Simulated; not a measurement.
# F2S2La2, PBE: a self-consistent calculation at fixed positions

Program: an electronic-structure code (development build), plane waves with its own PAW datasets. The cell is a known structure type with other elements put in, then strained and with its atoms displaced. It was generated, and needn't be a real material.

## Input

Lengths are in Å, energies in eV and positions fractional. Keys for the starting density, mixing and convergence are left out.

```yaml
crystal:
  lattice:
    - [3.90665, -0.027866, 0.011995]
    - [-0.027866, 3.80221, -0.018532]
    - [0.021297, -0.032905, 6.842658]
  atoms:
    - { symbol: F, position: [0.734673, 0.284154, 0.999904] }
    - { symbol: F, position: [0.263281, 0.763258, 0.006171] }
    - { symbol: S, position: [0.178045, 0.237606, 0.6252] }
    - { symbol: S, position: [0.733138, 0.758958, 0.353967] }
    - { symbol: La, position: [0.22048, 0.222285, 0.233393] }
    - { symbol: La, position: [0.716091, 0.757228, 0.768005] }
kpoints:
  mp_grid: { grid: [5, 5, 3], shift: [0.5, 0.5, 0.0] }
magnetization:
  spin_polarized: false
scf:
  occupations: { method: fermi_dirac }
  lower_state_search: "off"
hamiltonian:
  pseudopotentials: { kind: paw }
  xc: pbe
basis:
  ecutwfc: 420
```

## Result

- Free energy: -15933.0458 eV per cell, -2655.5076 eV per atom (its zero depends on the PAW datasets)
- Energy extrapolated to zero smearing: -15933.0458 eV per cell
- Valence electrons: 48
- k-points at the start of the run: 38
- Spin: not polarised

Electrons near each atom are the smooth valence density's integral over a sphere (radii in Å: F 0.96, S 1.32, La 1.40). The spheres may overlap, only waves up to 11 Å⁻¹ are summed, and the values aren't ionic charges.

| Atom | Electrons |
|---|---|
| F 1 | 6.75 |
| F 2 | 6.76 |
| S 3 | 5.53 |
| S 4 | 5.54 |
| La 5 | 8.33 |
| La 6 | 8.26 |

Long-wave Fourier components of the smooth valence density, as its integral over the cell times exp(-iG·r), in electrons:

| h k l | d, Å | Re | Im |
|---|---|---|---|
| 0 0 1 | 6.842 | 8.35 | -0.74 |
| 1 0 0 | 3.906 | 0.03 | 0.32 |
| 0 1 0 | 3.802 | 0.96 | 0.18 |
| 0 0 2 | 3.421 | 1.04 | -0.48 |
| 1 0 1 | 3.401 | -6.92 | -0.46 |
| 1 0 -1 | 3.384 | 3.14 | 0.72 |
| 0 1 -1 | 3.337 | 3.41 | 1.05 |
| 0 1 1 | 3.310 | -5.22 | -0.14 |
| 1 -1 0 | 2.744 | 1.01 | 0.56 |
| 1 1 0 | 2.705 | -0.34 | -4.45 |
| 1 0 2 | 2.581 | -6.17 | -1.78 |
| 1 0 -2 | 2.566 | 4.49 | 0.82 |
| 1 -1 1 | 2.557 | -12.5 | -2.30 |
| 0 1 -2 | 2.555 | 3.33 | -0.28 |

This state isn't known to be the ground state.
